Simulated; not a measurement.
# Te6Ta4Mn, PBE: a self-consistent calculation at fixed positions

Program: an electronic-structure code (development build), plane waves with its own PAW datasets. The cell is a crystal's, with a point defect. It was generated, and needn't be a real material.

## Input

Lengths are in Å, energies in eV and positions fractional. Keys for the starting density, mixing and convergence are left out.

```yaml
crystal:
  lattice:
    - [-0.017167, 3.577044, 0.047433]
    - [0.42136, -1.692364, 7.379845]
    - [10.293635, -1.838796, 0.032652]
  atoms:
    - { symbol: Te, position: [0.10256, 0.234371, 0.974785] }
    - { symbol: Te, position: [0.902361, 0.759121, 0.019685] }
    - { symbol: Ta, position: [0.24326, 0.080103, 0.386267] }
    - { symbol: Ta, position: [0.764173, 0.931004, 0.606342] }
    - { symbol: Ta, position: [0.39446, 0.980816, 0.86062] }
    - { symbol: Ta, position: [0.563676, 0.013681, 0.133327] }
    - { symbol: Te, position: [0.172634, 0.667236, 0.718406] }
    - { symbol: Te, position: [0.808442, 0.331092, 0.294027] }
    - { symbol: Te, position: [0.442567, 0.218464, 0.637158] }
    - { symbol: Te, position: [0.555263, 0.775115, 0.363488] }
    - { symbol: Mn, position: [0.286334, 0.492807, 0.116417] }
kpoints:
  mp_grid: { grid: [5, 3, 2], shift: [0.5, 0.0, 0.5] }
magnetization:
  spin_polarized: false
scf:
  occupations: { method: fermi_dirac }
  lower_state_search: "off"
hamiltonian:
  pseudopotentials: { kind: paw }
  xc: pbe
basis:
  ecutwfc: 420
```

## Result

- Free energy: -85507.6024 eV per cell, -7773.4184 eV per atom (its zero depends on the PAW datasets)
- Energy extrapolated to zero smearing: -85507.4305 eV per cell
- Valence electrons: 163
- k-points at the start of the run: 15
- Spin: not polarised

Electrons near each atom are the smooth valence density's integral over a sphere (radii in Å: Te 1.40, Ta 1.40, Mn 1.40). The spheres may overlap, only waves up to 11 Å⁻¹ are summed, and the values aren't ionic charges.

| Atom | Electrons |
|---|---|
| Te 1 | 14.30 |
| Te 2 | 14.25 |
| Ta 3 | 11.20 |
| Ta 4 | 11.16 |
| Ta 5 | 11.19 |
| Ta 6 | 11.15 |
| Te 7 | 14.19 |
| Te 8 | 14.29 |
| Te 9 | 14.25 |
| Te 10 | 14.20 |
| Mn 11 | 14.34 |

Long-wave Fourier components of the smooth valence density, as its integral over the cell times exp(-iG·r), in electrons:

| h k l | d, Å | Re | Im |
|---|---|---|---|
| 0 0 1 | 10.265 | 11.0 | -8.91 |
| 0 1 0 | 7.399 | 22.4 | -0.84 |
| 0 1 1 | 6.185 | -16.0 | 10.5 |
| 0 1 -1 | 5.835 | -1.56 | -8.29 |
| 0 0 2 | 5.133 | 0.33 | -10.2 |
| 0 1 2 | 4.344 | 9.19 | 10.7 |
| 0 1 -2 | 4.101 | 12.1 | -11.0 |
| 0 2 0 | 3.700 | -16.5 | -0.89 |
| 0 2 1 | 3.551 | 20.4 | -6.73 |
| 1 0 0 | 3.450 | -8.47 | -12.7 |
| 1 0 -1 | 3.446 | 1.94 | -14.4 |
| 0 0 3 | 3.422 | 38.2 | -10.1 |
| 1 -1 -1 | 3.421 | -11.8 | 8.76 |
| 0 2 -1 | 3.414 | -7.90 | 7.48 |

This state isn't known to be the ground state.
